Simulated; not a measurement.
# GdN, PBE: a self-consistent calculation at fixed positions

Program: an electronic-structure code (development build), plane waves with its own PAW datasets. The cell matches entry 9008638 of the Crystallography Open Database, at 1.009 times its volume per atom.

## Input

Lengths are in Å, energies in eV and positions fractional. Keys for the starting density, mixing and convergence are left out.

```yaml
crystal:
  lattice:
    - [0.0, 2.507301, 2.507301]
    - [2.507301, 0.0, 2.507301]
    - [2.507301, 2.507301, 0.0]
  atoms:
    - { symbol: Gd, position: [0.0, 0.0, 0.0] }
    - { symbol: "N", position: [0.5, 0.5, 0.5] }
kpoints:
  mp_grid: { grid: [6, 6, 6], shift: [0.0, 0.0, 0.0] }
magnetization:
  spin_polarized: false
scf:
  occupations: { method: fermi_dirac }
  lower_state_search: "off"
hamiltonian:
  pseudopotentials: { kind: paw }
  xc: pbe
basis:
  ecutwfc: 420
```

## Result

- Free energy: -9712.0097 eV per cell, -4856.0048 eV per atom (its zero depends on the PAW datasets)
- Energy extrapolated to zero smearing: -9711.6364 eV per cell
- Valence electrons: 23
- k-points at the start of the run: 16
- Spin: not polarised

Electrons near each atom are the smooth valence density's integral over a sphere (radii in Å: Gd 1.40, N 1.02). The spheres may overlap, only waves up to 11 Å⁻¹ are summed, and the values aren't ionic charges.

| Atom | Electrons |
|---|---|
| Gd 1 | 15.89 |
| N 2 | 4.73 |

Long-wave Fourier components of the smooth valence density, as its integral over the cell times exp(-iG·r), in electrons:

| h k l | d, Å | Re | Im |
|---|---|---|---|
| 0 0 1 | 2.895 | 6.82 | 0.00 |
| 0 1 0 | 2.895 | 6.82 | 0.00 |
| 1 0 0 | 2.895 | 6.82 | 0.00 |
| 1 1 1 | 2.895 | 6.82 | 0.00 |
| 0 1 1 | 2.507 | 11.7 | 0.00 |
| 1 0 1 | 2.507 | 11.7 | 0.00 |
| 1 1 0 | 2.507 | 11.7 | 0.00 |
| 0 1 -1 | 1.773 | 6.84 | 0.00 |
| 1 0 -1 | 1.773 | 6.84 | 0.00 |
| 1 1 2 | 1.773 | 6.84 | 0.00 |
| 1 2 1 | 1.773 | 6.84 | 0.00 |
| 1 -1 0 | 1.773 | 6.84 | 0.00 |
| 2 1 1 | 1.773 | 6.84 | 0.00 |
| 0 1 2 | 1.512 | 2.72 | 0.00 |

This state isn't known to be the ground state.
